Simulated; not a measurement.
# Ru4As8, r2SCAN with spin-orbit coupling: a self-consistent calculation at fixed positions

Program: an electronic-structure code (development build), plane waves with its own PAW datasets. The cell is a known structure type with other elements put in, then strained and with its atoms displaced. It was generated, and needn't be a real material.

## Input

Lengths are in Å, energies in eV and positions fractional. Keys for the starting density, mixing and convergence are left out.

```yaml
crystal:
  lattice:
    - [5.866887, 0.3772, 0.031981]
    - [0.378247, 6.13159, 0.238322]
    - [-2.320644, 0.071071, 5.548888]
  atoms:
    - { symbol: Ru, position: [0.276092, 0.019769, 0.299734] }
    - { symbol: Ru, position: [0.716967, 0.463583, 0.202749] }
    - { symbol: Ru, position: [0.726182, 0.002305, 0.7116] }
    - { symbol: Ru, position: [0.272852, 0.486813, 0.780039] }
    - { symbol: As, position: [0.349363, 0.330938, 0.187673] }
    - { symbol: As, position: [0.648629, 0.876635, 0.370112] }
    - { symbol: As, position: [0.713763, 0.632773, 0.84814] }
    - { symbol: As, position: [0.375128, 0.167425, 0.677007] }
    - { symbol: As, position: [0.160317, 0.625231, 0.391654] }
    - { symbol: As, position: [0.844977, 0.164435, 0.114707] }
    - { symbol: As, position: [0.798811, 0.429002, 0.635859] }
    - { symbol: As, position: [0.200283, 0.871745, 0.884187] }
kpoints:
  mp_grid: { grid: [4, 3, 3], shift: [0.5, 0.5, 0.0] }
magnetization:
  noncollinear: true
  spin_orbit: true
scf:
  occupations: { method: fermi_dirac }
hamiltonian:
  pseudopotentials: { kind: paw_fr }
  xc: r2scan
basis:
  ecutwfc: 500
```

## Result

- Free energy: -62425.2100 eV per cell, -5202.1008 eV per atom (its zero depends on the PAW datasets)
- Energy extrapolated to zero smearing: -62425.1077 eV per cell
- Valence electrons: 184
- k-points at the start of the run: 18
- Spin: spinor wavefunctions, with every site's spin moment under 0.01 μB

Electrons near each atom are the smooth valence density's integral over a sphere (radii in Å: Ru 1.40, As 1.40). The spheres may overlap, only waves up to 11 Å⁻¹ are summed, and the values aren't ionic charges.

| Atom | Electrons |
|---|---|
| Ru 1 | 16.02 |
| Ru 2 | 15.82 |
| Ru 3 | 15.97 |
| Ru 4 | 15.72 |
| As 5 | 14.68 |
| As 6 | 14.88 |
| As 7 | 14.90 |
| As 8 | 15.06 |
| As 9 | 14.23 |
| As 10 | 14.78 |
| As 11 | 14.75 |
| As 12 | 14.11 |

Long-wave Fourier components of the smooth valence density, as its integral over the cell times exp(-iG·r), in electrons:

| h k l | d, Å | Re | Im |
|---|---|---|---|
| 0 1 0 | 6.081 | -4.35 | -8.48 |
| 0 0 1 | 5.549 | -2.28 | 3.14 |
| 1 0 0 | 5.382 | -14.2 | 2.92 |
| 1 0 -1 | 4.927 | 9.99 | 2.31 |
| 1 1 0 | 4.357 | -7.55 | 1.51 |
| 0 1 1 | 4.268 | -11.2 | -8.66 |
| 1 1 -1 | 3.954 | 32.8 | -3.85 |
| 0 1 -1 | 3.949 | 4.27 | -1.23 |
| 1 -1 0 | 3.767 | -3.30 | -12.5 |
| 1 -1 -1 | 3.713 | 15.9 | -4.60 |
| 1 0 1 | 3.283 | 0.09 | 0.72 |
| 1 1 1 | 3.066 | 14.3 | -14.0 |
| 0 2 0 | 3.040 | 27.7 | 2.28 |
| 1 0 -2 | 2.977 | -8.75 | 1.88 |

This state isn't known to be the ground state.
